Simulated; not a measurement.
# HoC4H12, r2SCAN: a self-consistent calculation at fixed positions

Program: an electronic-structure code (development build), plane waves with its own PAW datasets. The system is an isolated atom, molecule or cluster in a periodic box.

## Input

Lengths are in Å, energies in eV and positions fractional. Keys for the starting density, mixing and convergence are left out.

```yaml
crystal:
  lattice:
    - [12.597176, 0.0, 0.0]
    - [0.0, 12.597176, 0.0]
    - [0.0, 0.0, 12.597176]
  atoms:
    - { symbol: Ho, position: [0.5, 0.5, 0.5], spin: 4 }
    - { symbol: C, position: [0.618773459, 0.618773459, 0.618773459] }
    - { symbol: H, position: [0.601913347, 0.601913347, 0.701950694] }
    - { symbol: H, position: [0.701950694, 0.601913347, 0.601913347] }
    - { symbol: H, position: [0.601913347, 0.701950694, 0.601913347] }
    - { symbol: C, position: [0.618773459, 0.381226541, 0.381226541] }
    - { symbol: H, position: [0.668604912, 0.331395088, 0.431432435] }
    - { symbol: H, position: [0.568567565, 0.331395088, 0.331395088] }
    - { symbol: H, position: [0.668604912, 0.431432435, 0.331395088] }
    - { symbol: C, position: [0.381226541, 0.618773459, 0.381226541] }
    - { symbol: H, position: [0.331395088, 0.668604912, 0.431432435] }
    - { symbol: H, position: [0.431432435, 0.668604912, 0.331395088] }
    - { symbol: H, position: [0.331395088, 0.568567565, 0.331395088] }
    - { symbol: C, position: [0.381226541, 0.381226541, 0.618773459] }
    - { symbol: H, position: [0.398086653, 0.398086653, 0.701950694] }
    - { symbol: H, position: [0.298049306, 0.398086653, 0.601913347] }
    - { symbol: H, position: [0.398086653, 0.298049306, 0.601913347] }
kpoints:
  mp_grid: { grid: [1, 1, 1], shift: [0.0, 0.0, 0.0] }
magnetization:
  spin_polarized: true
scf:
  occupations: { method: gaussian, width: 0.0195 }
hamiltonian:
  pseudopotentials: { kind: paw }
  xc: r2scan
basis:
  ecutwfc: 500
```

## Result

- Free energy: -12529.3974 eV per cell, -737.0234 eV per atom (its zero depends on the PAW datasets)
- Energy extrapolated to zero smearing: -12529.3973 eV per cell
- Valence electrons: 49
- k-points at the start of the run: 1 (the crystal's symmetry wasn't imposed)
- Spin: collinear
- Total spin moment of the cell: about 5.0 μB

Electrons near each atom are the smooth valence density's integral over a sphere (radii in Å: Ho 1.40, C 1.06, H 0.66). The spheres may overlap, only waves up to 11 Å⁻¹ are summed, and the values aren't ionic charges. The spin moments are the program's own, from other spheres that don't overlap.

| Atom | Electrons | Spin moment, μB |
|---|---|---|
| Ho 1 | 18.62 | 3.99 |
| C 2 | 4.33 | 0.04 |
| H 3 | 0.87 | 0.00 |
| H 4 | 0.87 | 0.00 |
| H 5 | 0.87 | 0.00 |
| C 6 | 4.34 | 0.04 |
| H 7 | 0.87 | 0.00 |
| H 8 | 0.87 | 0.00 |
| H 9 | 0.87 | 0.00 |
| C 10 | 4.34 | 0.04 |
| H 11 | 0.87 | 0.00 |
| H 12 | 0.87 | 0.00 |
| H 13 | 0.87 | 0.00 |
| C 14 | 4.34 | 0.04 |
| H 15 | 0.87 | 0.00 |
| H 16 | 0.87 | 0.00 |
| H 17 | 0.87 | 0.00 |

Long-wave Fourier components of the smooth valence density, as its integral over the cell times exp(-iG·r), in electrons:

| h k l | d, Å | Re | Im |
|---|---|---|---|
| 0 0 1 | 12.597 | -39.0 | -0.04 |
| 0 1 0 | 12.597 | -39.0 | -0.01 |
| 1 0 0 | 12.597 | -39.0 | 0.00 |
| 0 1 1 | 8.908 | 32.0 | 0.02 |
| 0 1 -1 | 8.908 | 32.0 | 0.00 |
| 1 0 1 | 8.908 | 32.0 | 0.01 |
| 1 0 -1 | 8.908 | 32.0 | -0.01 |
| 1 1 0 | 8.908 | 32.0 | 0.01 |
| 1 -1 0 | 8.908 | 32.0 | -0.01 |
| 1 1 1 | 7.273 | -27.1 | -8.41 |
| 1 1 -1 | 7.273 | -27.1 | 8.40 |
| 1 -1 1 | 7.273 | -27.0 | 8.47 |
| 1 -1 -1 | 7.273 | -27.0 | -8.46 |
| 0 0 2 | 6.299 | 18.3 | -0.01 |

This state isn't known to be the ground state.
